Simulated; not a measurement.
# PbCdLi2, a composed functional: a self-consistent calculation at fixed positions

Program: an electronic-structure code (development build), plane waves with its own PAW datasets. The cell is strained, with displaced atoms. It was generated, and needn't be a real material.

## Input

Lengths are in Å, energies in eV and positions fractional. Keys for the starting density, mixing and convergence are left out.

```yaml
crystal:
  lattice:
    - [0.039809, 3.389158, 3.374043]
    - [3.515803, 0.029561, 3.384291]
    - [3.5153, 3.398904, 0.030064]
  atoms:
    - { symbol: Pb, position: [0.490294, 0.505233, 0.502652] }
    - { symbol: Cd, position: [0.990216, 0.031596, 0.004322] }
    - { symbol: Li, position: [0.220325, 0.28911, 0.26552] }
    - { symbol: Li, position: [0.722071, 0.773714, 0.769453] }
kpoints:
  mp_grid: { grid: [5, 5, 5], shift: [0.5, 0.0, 0.0] }
magnetization:
  spin_polarized: false
scf:
  occupations: { method: fermi_dirac }
  lower_state_search: "off"
hamiltonian:
  pseudopotentials: { kind: paw }
  xc: { exchange: rpw86, correlation: pbe }
basis:
  ecutwfc: 420
```

## Result

- Free energy: -20705.2702 eV per cell, -5176.3175 eV per atom (its zero depends on the PAW datasets)
- Energy extrapolated to zero smearing: -20705.2416 eV per cell
- Valence electrons: 40
- k-points at the start of the run: 63
- Spin: not polarised

Electrons near each atom are the smooth valence density's integral over a sphere (radii in Å: Pb 1.40, Cd 1.40, Li 1.40). The spheres may overlap, only waves up to 11 Å⁻¹ are summed, and the values aren't ionic charges.

| Atom | Electrons |
|---|---|
| Pb 1 | 12.10 |
| Cd 2 | 18.72 |
| Li 3 | 2.69 |
| Li 4 | 2.69 |

Long-wave Fourier components of the smooth valence density, as its integral over the cell times exp(-iG·r), in electrons:

| h k l | d, Å | Re | Im |
|---|---|---|---|
| 1 1 1 | 3.977 | 6.06 | -2.69 |
| 0 1 0 | 3.932 | 5.63 | -2.73 |
| 0 0 1 | 3.931 | 6.19 | -0.27 |
| 1 0 0 | 3.917 | 6.17 | 0.38 |
| 0 1 1 | 3.495 | 19.2 | -2.51 |
| 1 0 1 | 3.379 | 18.9 | 0.59 |
| 1 1 0 | 3.364 | 18.8 | -1.68 |
| 1 1 2 | 2.443 | 20.2 | -2.97 |
| 1 2 1 | 2.438 | 19.5 | -5.21 |
| 1 -1 0 | 2.416 | 19.6 | 4.64 |
| 1 0 -1 | 2.410 | 20.0 | 2.37 |
| 2 1 1 | 2.391 | 19.9 | -0.57 |
| 0 1 -1 | 2.377 | 19.7 | -2.27 |
| 1 2 2 | 2.108 | 4.28 | -3.47 |

This state isn't known to be the ground state.
